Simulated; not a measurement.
# Ag3Ca3As3, PBE: a self-consistent calculation at fixed positions

Program: an electronic-structure code (development build), plane waves with its own PAW datasets. The cell is strained, with displaced atoms. It was generated, and needn't be a real material.

## Input

Lengths are in Å, energies in eV and positions fractional. Keys for the starting density, mixing and convergence are left out.

```yaml
crystal:
  lattice:
    - [7.402133, -0.096029, 0.042908]
    - [-3.78423, 6.280095, -0.246732]
    - [0.025433, -0.154185, 4.245181]
  atoms:
    - { symbol: Ag, position: [0.284902, 0.02172, 0.021642] }
    - { symbol: Ag, position: [0.755193, 0.755855, 0.995872] }
    - { symbol: Ag, position: [0.986325, 0.233126, 0.967873] }
    - { symbol: Ca, position: [0.58374, 0.01309, 0.479354] }
    - { symbol: Ca, position: [0.43072, 0.437018, 0.50479] }
    - { symbol: Ca, position: [0.009068, 0.57927, 0.526067] }
    - { symbol: As, position: [0.335411, 0.671933, 0.0098] }
    - { symbol: As, position: [0.675371, 0.331024, 0.018112] }
    - { symbol: As, position: [0.014191, 0.019605, 0.532985] }
kpoints:
  mp_grid: { grid: [3, 3, 4], shift: [0.5, 0.5, 0.0] }
magnetization:
  spin_polarized: false
scf:
  occupations: { method: fermi_dirac }
  lower_state_search: "off"
hamiltonian:
  pseudopotentials: { kind: paw }
  xc: pbe
basis:
  ecutwfc: 420
```

## Result

- Free energy: -42797.1053 eV per cell, -4755.2339 eV per atom (its zero depends on the PAW datasets)
- Energy extrapolated to zero smearing: -42797.0978 eV per cell
- Valence electrons: 132
- k-points at the start of the run: 19
- Spin: not polarised

Electrons near each atom are the smooth valence density's integral over a sphere (radii in Å: Ag 1.40, Ca 1.40, As 1.40). The spheres may overlap, only waves up to 11 Å⁻¹ are summed, and the values aren't ionic charges.

| Atom | Electrons |
|---|---|
| Ag 1 | 18.08 |
| Ag 2 | 18.03 |
| Ag 3 | 18.14 |
| Ca 4 | 8.51 |
| Ca 5 | 8.47 |
| Ca 6 | 8.46 |
| As 7 | 14.13 |
| As 8 | 14.18 |
| As 9 | 14.11 |

Long-wave Fourier components of the smooth valence density, as the integral over the cell of the density times exp(-iG·r), in electrons:

| h k l | d, Å | Re | Im |
|---|---|---|---|
| 1 -1 0 | 6.432 | 8.22 | 1.32 |
| 1 0 0 | 6.289 | 7.81 | 1.31 |
| 0 1 0 | 6.218 | 13.1 | -3.69 |
| 0 0 1 | 4.237 | 36.5 | 2.21 |
| 2 -1 0 | 3.700 | 11.8 | 20.1 |
| 1 -2 0 | 3.657 | 12.8 | -15.5 |
| 0 1 -1 | 3.625 | -2.14 | 0.23 |
| 1 -1 1 | 3.616 | -9.27 | 3.62 |
| 1 1 0 | 3.578 | 10.7 | -17.7 |
| 1 0 -1 | 3.560 | -4.35 | -5.25 |
| 1 0 1 | 3.470 | -6.61 | 10.7 |
| 1 -1 -1 | 3.465 | -0.23 | -4.24 |
| 0 1 1 | 3.389 | 0.77 | -0.33 |
| 2 -2 0 | 3.216 | 1.96 | 4.41 |

This state isn't known to be the ground state.
